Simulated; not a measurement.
# Rb2Se2F8Te, PBE: a self-consistent calculation at fixed positions

Program: an electronic-structure code (development build), plane waves with its own PAW datasets. The cell is a crystal's, with a point defect. It was generated, and needn't be a real material.

## Input

Lengths are in Å, energies in eV and positions fractional. Keys for the starting density, mixing and convergence are left out.

```yaml
crystal:
  lattice:
    - [-3.936283, 8.637409, 4.376816]
    - [4.112041, 0.142259, 4.268055]
    - [4.245213, 4.468625, 0.009087]
  atoms:
    - { symbol: Rb, position: [0.245278, 0.722103, 0.53459] }
    - { symbol: Rb, position: [0.721, 0.205103, 0.534785] }
    - { symbol: Se, position: [0.003586, 0.003579, 0.993621] }
    - { symbol: Se, position: [0.498548, 0.53014, 0.971361] }
    - { symbol: F, position: [0.074818, 0.212412, 0.109427] }
    - { symbol: F, position: [0.566004, 0.673243, 0.138516] }
    - { symbol: F, position: [0.294571, 0.44208, 0.130617] }
    - { symbol: F, position: [0.820091, 0.951004, 0.107809] }
    - { symbol: F, position: [0.05934, 0.197403, 0.615563] }
    - { symbol: F, position: [0.567448, 0.723157, 0.60441] }
    - { symbol: F, position: [0.08249, 0.697382, 0.106255] }
    - { symbol: F, position: [0.556971, 0.131478, 0.165133] }
    - { symbol: Te, position: [0.75654, 0.64894, 0.789913] }
kpoints:
  mp_grid: { grid: [2, 4, 4], shift: [0.0, 0.0, 0.0] }
magnetization:
  spin_polarized: false
scf:
  occupations: { method: fermi_dirac }
  lower_state_search: "off"
hamiltonian:
  pseudopotentials: { kind: paw }
  xc: pbe
basis:
  ecutwfc: 420
```

## Result

- Free energy: -30913.2540 eV per cell, -2377.9426 eV per atom (its zero depends on the PAW datasets)
- Energy extrapolated to zero smearing: -30913.1754 eV per cell
- Valence electrons: 122
- k-points at the start of the run: 20
- Spin: not polarised

Electrons near each atom are the smooth valence density's integral over a sphere (radii in Å: Rb 1.40, Se 1.40, F 0.96, Te 1.40). The spheres may overlap, only waves up to 11 Å⁻¹ are summed, and the values aren't ionic charges.

| Atom | Electrons |
|---|---|
| Rb 1 | 7.40 |
| Rb 2 | 7.49 |
| Se 3 | 15.56 |
| Se 4 | 15.35 |
| F 5 | 6.61 |
| F 6 | 6.67 |
| F 7 | 6.65 |
| F 8 | 6.67 |
| F 9 | 6.63 |
| F 10 | 6.71 |
| F 11 | 6.65 |
| F 12 | 6.59 |
| Te 13 | 14.19 |

Long-wave Fourier components of the smooth valence density, as its integral over the cell times exp(-iG·r), in electrons:

| h k l | d, Å | Re | Im |
|---|---|---|---|
| 1 0 0 | 9.741 | -0.18 | 13.2 |
| 1 0 1 | 5.279 | -9.49 | 2.06 |
| 0 1 0 | 5.101 | -5.09 | 13.4 |
| 0 1 1 | 5.082 | -13.5 | -3.83 |
| 1 1 1 | 5.007 | 35.9 | 5.24 |
| 0 0 1 | 4.996 | 34.0 | -1.20 |
| 2 0 0 | 4.870 | 16.9 | -22.5 |
| 1 -1 0 | 4.789 | 37.8 | 18.0 |
| 2 0 1 | 4.353 | 27.3 | -9.20 |
| 1 1 0 | 4.290 | 22.0 | -5.99 |
| 1 -1 -1 | 4.130 | 29.8 | -9.95 |
| 2 1 1 | 4.011 | 14.7 | 3.95 |
| 1 0 -1 | 3.913 | 15.8 | -0.58 |
| 2 -1 0 | 3.784 | 10.3 | 6.22 |

This state isn't known to be the ground state.
